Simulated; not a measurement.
# Ir6Hf2B8, a composed functional: a self-consistent calculation at fixed positions

Program: an electronic-structure code (development build), plane waves with its own PAW datasets. The cell matches entry 2105436 of the Crystallography Open Database, at 1.040 times its volume per atom.

## Input

Lengths are in Å, energies in eV and positions fractional. Keys for the starting density, mixing and convergence are left out.

```yaml
crystal:
  lattice:
    - [7.647311, 0.0, 0.0]
    - [-3.823656, 6.622766, 0.0]
    - [0.0, 0.0, 3.53288]
  atoms:
    - { symbol: Ir, position: [0.0734, 0.3285, 0.25] }
    - { symbol: Ir, position: [0.7449, 0.0734, 0.75] }
    - { symbol: Ir, position: [0.6715, 0.7449, 0.25] }
    - { symbol: Ir, position: [0.9266, 0.6715, 0.75] }
    - { symbol: Ir, position: [0.2551, 0.9266, 0.25] }
    - { symbol: Ir, position: [0.3285, 0.2551, 0.75] }
    - { symbol: Hf, position: [0.3333, 0.6667, 0.75] }
    - { symbol: Hf, position: [0.6666, 0.3333, 0.25] }
    - { symbol: B, position: [0.0, 0.0, 0.0] }
    - { symbol: B, position: [0.0, 0.0, 0.5] }
    - { symbol: B, position: [0.395, 0.439, 0.25] }
    - { symbol: B, position: [0.956, 0.395, 0.75] }
    - { symbol: B, position: [0.561, 0.956, 0.25] }
    - { symbol: B, position: [0.605, 0.561, 0.75] }
    - { symbol: B, position: [0.044, 0.605, 0.25] }
    - { symbol: B, position: [0.439, 0.044, 0.75] }
kpoints:
  mp_grid: { grid: [3, 3, 5], shift: [0.0, 0.0, 0.5] }
magnetization:
  spin_polarized: false
scf:
  occupations: { method: fermi_dirac, width: 0.02 }
  lower_state_search: "off"
hamiltonian:
  pseudopotentials: { kind: paw }
  xc: { exchange: { pbe: 0.32, rpw86: 0.68 }, correlation: pbe }
basis:
  ecutwfc: 420
```

## Result

- Free energy: -104733.5307 eV per cell, -6545.8457 eV per atom (its zero depends on the PAW datasets)
- Energy extrapolated to zero smearing: -104733.5287 eV per cell
- Valence electrons: 178
- k-points at the start of the run: 15
- Spin: not polarised

Electrons near each atom are the smooth valence density's integral over a sphere (radii in Å: Ir 1.40, Hf 1.40, B 1.15). The spheres may overlap, only waves up to 11 Å⁻¹ are summed, and the values aren't ionic charges.

| Atom | Electrons |
|---|---|
| Ir 1 | 16.37 |
| Ir 2 | 16.37 |
| Ir 3 | 16.37 |
| Ir 4 | 16.37 |
| Ir 5 | 16.37 |
| Ir 6 | 16.38 |
| Hf 7 | 24.07 |
| Hf 8 | 24.07 |
| B 9 | 3.07 |
| B 10 | 3.07 |
| B 11 | 3.19 |
| B 12 | 3.19 |
| B 13 | 3.19 |
| B 14 | 3.19 |
| B 15 | 3.19 |
| B 16 | 3.19 |

Long-wave Fourier components of the smooth valence density, as its integral over the cell times exp(-iG·r), in electrons:

| h k l | d, Å | Re | Im |
|---|---|---|---|
| 0 1 0 | 6.623 | -10.6 | 0.00 |
| 1 -1 0 | 6.623 | -10.6 | -0.01 |
| 1 0 0 | 6.623 | -10.6 | -0.01 |
| 1 -2 0 | 3.824 | 8.93 | 0.01 |
| 1 1 0 | 3.824 | 8.93 | 0.01 |
| 2 -1 0 | 3.824 | 8.93 | 0.03 |
| 0 2 0 | 3.311 | -30.1 | 0.00 |
| 2 -2 0 | 3.311 | -30.1 | -0.01 |
| 2 0 0 | 3.311 | -30.1 | -0.01 |
| 0 1 1 | 3.117 | -17.6 | 0.00 |
| 0 1 -1 | 3.117 | 17.6 | 0.00 |
| 1 -1 1 | 3.117 | -17.6 | -0.01 |
| 1 -1 -1 | 3.117 | 17.6 | 0.01 |
| 1 0 1 | 3.117 | 17.6 | 0.01 |

This state isn't known to be the ground state.
